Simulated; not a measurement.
# Br8Ag4, PBE with spin-orbit coupling: a self-consistent calculation at fixed positions

Program: an electronic-structure code (development build), plane waves with its own PAW datasets. The cell is a known structure type with other elements put in, at an estimated volume. It was generated, and needn't be a real material.

## Input

Lengths are in Å, energies in eV and positions fractional. Keys for the starting density, mixing and convergence are left out.

```yaml
crystal:
  lattice:
    - [6.88088, 0.0, 0.0]
    - [0.0, 7.449133, 0.0]
    - [-1.045012, 0.0, 7.025874]
  atoms:
    - { symbol: Br, position: [0.401, 0.109, 0.216] }
    - { symbol: Br, position: [0.599, 0.609, 0.284] }
    - { symbol: Br, position: [0.599, 0.891, 0.784] }
    - { symbol: Br, position: [0.401, 0.391, 0.716] }
    - { symbol: Ag, position: [0.214, 0.447, 0.305] }
    - { symbol: Ag, position: [0.786, 0.947, 0.195] }
    - { symbol: Ag, position: [0.786, 0.553, 0.695] }
    - { symbol: Ag, position: [0.214, 0.053, 0.805] }
    - { symbol: Br, position: [0.923, 0.27, 0.005] }
    - { symbol: Br, position: [0.077, 0.77, 0.495] }
    - { symbol: Br, position: [0.077, 0.73, 0.995] }
    - { symbol: Br, position: [0.923, 0.23, 0.505] }
kpoints:
  mp_grid: { grid: [3, 3, 3], shift: [0.5, 0.5, 0.5] }
magnetization:
  noncollinear: true
  spin_orbit: true
scf:
  occupations: { method: fermi_dirac }
hamiltonian:
  pseudopotentials: { kind: paw_fr }
  xc: pbe
basis:
  ecutwfc: 420
```

## Result

- Free energy: -52640.6465 eV per cell, -4386.7205 eV per atom (its zero depends on the PAW datasets)
- Energy extrapolated to zero smearing: -52640.3436 eV per cell
- Valence electrons: 132
- k-points at the start of the run: 10
- Spin: spinor wavefunctions, with every site's spin moment under 0.01 μB

Electrons near each atom are the smooth valence density's integral over a sphere (radii in Å: Br 1.40, Ag 1.40). The spheres may overlap, only waves up to 11 Å⁻¹ are summed, and the values aren't ionic charges.

| Atom | Electrons |
|---|---|
| Br 1 | 5.90 |
| Br 2 | 5.90 |
| Br 3 | 5.90 |
| Br 4 | 5.90 |
| Ag 5 | 17.71 |
| Ag 6 | 17.71 |
| Ag 7 | 17.71 |
| Ag 8 | 17.71 |
| Br 9 | 5.90 |
| Br 10 | 5.90 |
| Br 11 | 5.90 |
| Br 12 | 5.90 |

Long-wave Fourier components of the smooth valence density, as its integral over the cell times exp(-iG·r), in electrons:

| h k l | d, Å | Re | Im |
|---|---|---|---|
| 1 0 0 | 6.806 | 17.1 | 0.00 |
| 0 1 1 | 5.111 | 21.5 | 0.00 |
| 0 1 -1 | 5.111 | 21.5 | 0.00 |
| 1 1 0 | 5.025 | -18.6 | 0.00 |
| 1 -1 0 | 5.025 | 18.6 | 0.00 |
| 1 1 -1 | 4.315 | -44.8 | 0.00 |
| 1 -1 -1 | 4.315 | -44.8 | 0.00 |
| 1 1 1 | 3.892 | 43.6 | 0.00 |
| 1 -1 1 | 3.892 | 43.6 | 0.00 |
| 0 2 0 | 3.725 | 33.0 | 0.00 |
| 0 0 2 | 3.513 | -41.4 | 0.00 |
| 2 0 0 | 3.403 | -36.8 | 0.00 |
| 1 0 -2 | 3.328 | -18.3 | 0.00 |
| 0 2 1 | 3.291 | 18.7 | 0.00 |

This state isn't known to be the ground state.
